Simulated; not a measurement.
# ORe, a composed functional: a self-consistent calculation at fixed positions

Program: an electronic-structure code (development build), plane waves with its own PAW datasets. The system is an isolated atom, molecule or cluster in a periodic box.

## Input

Lengths are in Å, energies in eV and positions fractional. Keys for the starting density, mixing and convergence are left out.

```yaml
crystal:
  lattice:
    - [9.42046, 0.0, 0.0]
    - [0.0, 9.935293, 0.0]
    - [0.0, 0.0, 11.586733]
  atoms:
    - { symbol: O, position: [0.720194, 0.888654, 0.72367] }
    - { symbol: Re, position: [0.650783, 0.911506, 0.891483] }
kpoints:
  mp_grid: { grid: [1, 1, 1], shift: [0.0, 0.0, 0.0] }
magnetization:
  spin_polarized: false
scf:
  occupations: { method: gaussian, width: 0.2175 }
  lower_state_search: "off"
hamiltonian:
  pseudopotentials: { kind: paw }
  xc: { exchange: { slater: 0.56, b88: 0.44 }, correlation: lda }
basis:
  ecutwfc: 420
```

## Result

- Free energy: -11331.3296 eV per cell, -5665.6648 eV per atom (its zero depends on the PAW datasets)
- Energy extrapolated to zero smearing: -11331.1390 eV per cell
- Valence electrons: 21
- k-points at the start of the run: 1
- Spin: not polarised

Electrons near each atom are the smooth valence density's integral over a sphere (radii in Å: O 0.95, Re 1.40). The spheres may overlap, only waves up to 11 Å⁻¹ are summed, and the values aren't ionic charges.

| Atom | Electrons |
|---|---|
| O 1 | 5.29 |
| Re 2 | 12.97 |

Long-wave Fourier components of the smooth valence density, as its integral over the cell times exp(-iG·r), in electrons:

| h k l | d, Å | Re | Im |
|---|---|---|---|
| 0 0 1 | 11.587 | 9.89 | 15.0 |
| 0 1 0 | 9.935 | 16.3 | 11.2 |
| 1 0 0 | 9.421 | -9.07 | 17.0 |
| 0 1 1 | 7.542 | -0.25 | 16.4 |
| 0 1 -1 | 7.542 | 16.1 | -6.79 |
| 1 0 1 | 7.309 | -18.1 | 1.35 |
| 1 0 -1 | 7.309 | 6.75 | 13.3 |
| 1 1 0 | 6.836 | -16.3 | 8.57 |
| 1 -1 0 | 6.836 | 2.03 | 17.9 |
| 1 1 1 | 5.888 | -14.5 | -8.48 |
| 1 1 -1 | 5.888 | -1.55 | 14.6 |
| 1 -1 1 | 5.888 | -13.7 | 10.9 |
| 1 -1 -1 | 5.888 | 11.7 | 6.52 |
| 0 0 2 | 5.793 | -2.91 | 10.4 |

This state isn't known to be the ground state.
